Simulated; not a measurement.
# Y2Pd4Si4, PBE: a self-consistent calculation at fixed positions

Program: an electronic-structure code (development build), plane waves with its own PAW datasets. The cell is a slab in vacuum. It was generated, and needn't be a real material.

## Input

Lengths are in Å, energies in eV and positions fractional. Keys for the starting density, mixing and convergence are left out.

```yaml
crystal:
  lattice:
    - [8.377994, 0.0, 0.0]
    - [1.232829, 4.070701, 0.0]
    - [0.0, 0.0, 13.082771]
  atoms:
    - { symbol: "Y", position: [0.620033, 0.159276, 0.186864] }
    - { symbol: "Y", position: [0.196153, 0.389038, 0.39411] }
    - { symbol: Pd, position: [0.214946, 0.372116, 0.143391] }
    - { symbol: Pd, position: [0.793634, 0.585448, 0.350126] }
    - { symbol: Pd, position: [0.426483, 0.778323, 0.028149] }
    - { symbol: Pd, position: [0.012367, 0.00513, 0.243135] }
    - { symbol: Si, position: [0.90529, 0.544693, 0.166288] }
    - { symbol: Si, position: [0.489073, 0.769809, 0.348292] }
    - { symbol: Si, position: [0.737159, 0.644448, 0.011094] }
    - { symbol: Si, position: [0.314765, 0.821292, 0.190505] }
kpoints:
  mp_grid: { grid: [3, 5, 1], shift: [0.0, 0.0, 0.0] }
magnetization:
  spin_polarized: false
scf:
  occupations: { method: fermi_dirac, width: 0.0702 }
  lower_state_search: "off"
hamiltonian:
  pseudopotentials: { kind: paw }
  xc: pbe
basis:
  ecutwfc: 420
```

## Result

- Free energy: -38132.5444 eV per cell, -3813.2544 eV per atom (its zero depends on the PAW datasets)
- Energy extrapolated to zero smearing: -38132.4832 eV per cell
- Valence electrons: 110
- k-points at the start of the run: 8
- Spin: not polarised

Electrons near each atom are the smooth valence density's integral over a sphere (radii in Å: Y 1.40, Pd 1.40, Si 1.40). The spheres may overlap, only waves up to 11 Å⁻¹ are summed, and the values aren't ionic charges.

| Atom | Electrons |
|---|---|
| Y 1 | 8.73 |
| Y 2 | 8.65 |
| Pd 3 | 17.40 |
| Pd 4 | 17.17 |
| Pd 5 | 17.21 |
| Pd 6 | 17.31 |
| Si 7 | 3.42 |
| Si 8 | 3.17 |
| Si 9 | 2.99 |
| Si 10 | 3.73 |

Long-wave Fourier components of the smooth valence density, as its integral over the cell times exp(-iG·r), in electrons:

| h k l | d, Å | Re | Im |
|---|---|---|---|
| 0 0 1 | 13.083 | 19.4 | -74.7 |
| 1 0 0 | 8.018 | 3.85 | -9.34 |
| 1 0 1 | 6.837 | -19.6 | -28.8 |
| 1 0 -1 | 6.837 | -13.5 | -0.05 |
| 0 0 2 | 6.541 | -15.8 | -7.16 |
| 1 0 2 | 5.069 | -44.7 | -0.77 |
| 1 0 -2 | 5.069 | -5.55 | -15.6 |
| 0 0 3 | 4.361 | 7.90 | -7.85 |
| 1 1 0 | 4.147 | -11.1 | -12.7 |
| 0 1 0 | 4.071 | -8.60 | 6.13 |
| 2 0 0 | 4.009 | -7.62 | 2.55 |
| 1 1 1 | 3.953 | 4.81 | 1.92 |
| 1 1 -1 | 3.953 | 7.30 | -10.1 |
| 0 1 1 | 3.887 | 3.10 | 8.64 |

This state isn't known to be the ground state.
